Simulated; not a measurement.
# SrCl2, PBE: a self-consistent calculation at fixed positions

Program: an electronic-structure code (development build), plane waves with its own PAW datasets. The cell is a known structure type with other elements put in, then strained and with its atoms displaced. It was generated, and needn't be a real material.

## Input

Lengths are in Å, energies in eV and positions fractional. Keys for the starting density, mixing and convergence are left out.

```yaml
crystal:
  lattice:
    - [0.044901, 3.58534, 3.552405]
    - [3.638292, 0.03745, 3.559856]
    - [3.646643, 3.601142, 0.029099]
  atoms:
    - { symbol: Sr, position: [0.002469, 0.016094, 0.988931] }
    - { symbol: Cl, position: [0.248426, 0.257466, 0.248601] }
    - { symbol: Cl, position: [0.766022, 0.758992, 0.735008] }
kpoints:
  mp_grid: { grid: [5, 5, 4], shift: [0.5, 0.5, 0.5] }
magnetization:
  spin_polarized: false
scf:
  occupations: { method: fermi_dirac }
  lower_state_search: "off"
hamiltonian:
  pseudopotentials: { kind: paw }
  xc: pbe
basis:
  ecutwfc: 420
```

## Result

- Free energy: -5710.7016 eV per cell, -1903.5672 eV per atom (its zero depends on the PAW datasets)
- Energy extrapolated to zero smearing: -5710.7016 eV per cell
- Valence electrons: 24
- k-points at the start of the run: 50
- Spin: not polarised

Electrons near each atom are the smooth valence density's integral over a sphere (radii in Å: Sr 1.40, Cl 1.28). The spheres may overlap, only waves up to 11 Å⁻¹ are summed, and the values aren't ionic charges.

| Atom | Electrons |
|---|---|
| Sr 1 | 7.92 |
| Cl 2 | 6.24 |
| Cl 3 | 6.24 |

Long-wave Fourier components of the smooth valence density, as its integral over the cell times exp(-iG·r), in electrons:

| h k l | d, Å | Re | Im |
|---|---|---|---|
| 1 1 1 | 4.175 | 6.08 | -0.29 |
| 0 0 1 | 4.129 | 5.76 | 0.41 |
| 0 1 0 | 4.117 | 6.20 | -0.63 |
| 1 0 0 | 4.106 | 6.72 | -0.12 |
| 0 1 1 | 3.620 | -3.35 | -0.18 |
| 1 0 1 | 3.574 | -3.30 | 0.25 |
| 1 1 0 | 3.541 | -3.24 | 0.20 |
| 1 1 2 | 2.562 | 9.18 | 0.12 |
| 1 2 1 | 2.544 | 9.00 | -1.07 |
| 1 -1 0 | 2.525 | 8.91 | 0.35 |
| 2 1 1 | 2.523 | 8.89 | -0.71 |
| 1 0 -1 | 2.519 | 8.84 | -0.81 |
| 0 1 -1 | 2.508 | 8.74 | -1.15 |
| 1 2 2 | 2.192 | 2.77 | -0.22 |

This state isn't known to be the ground state.
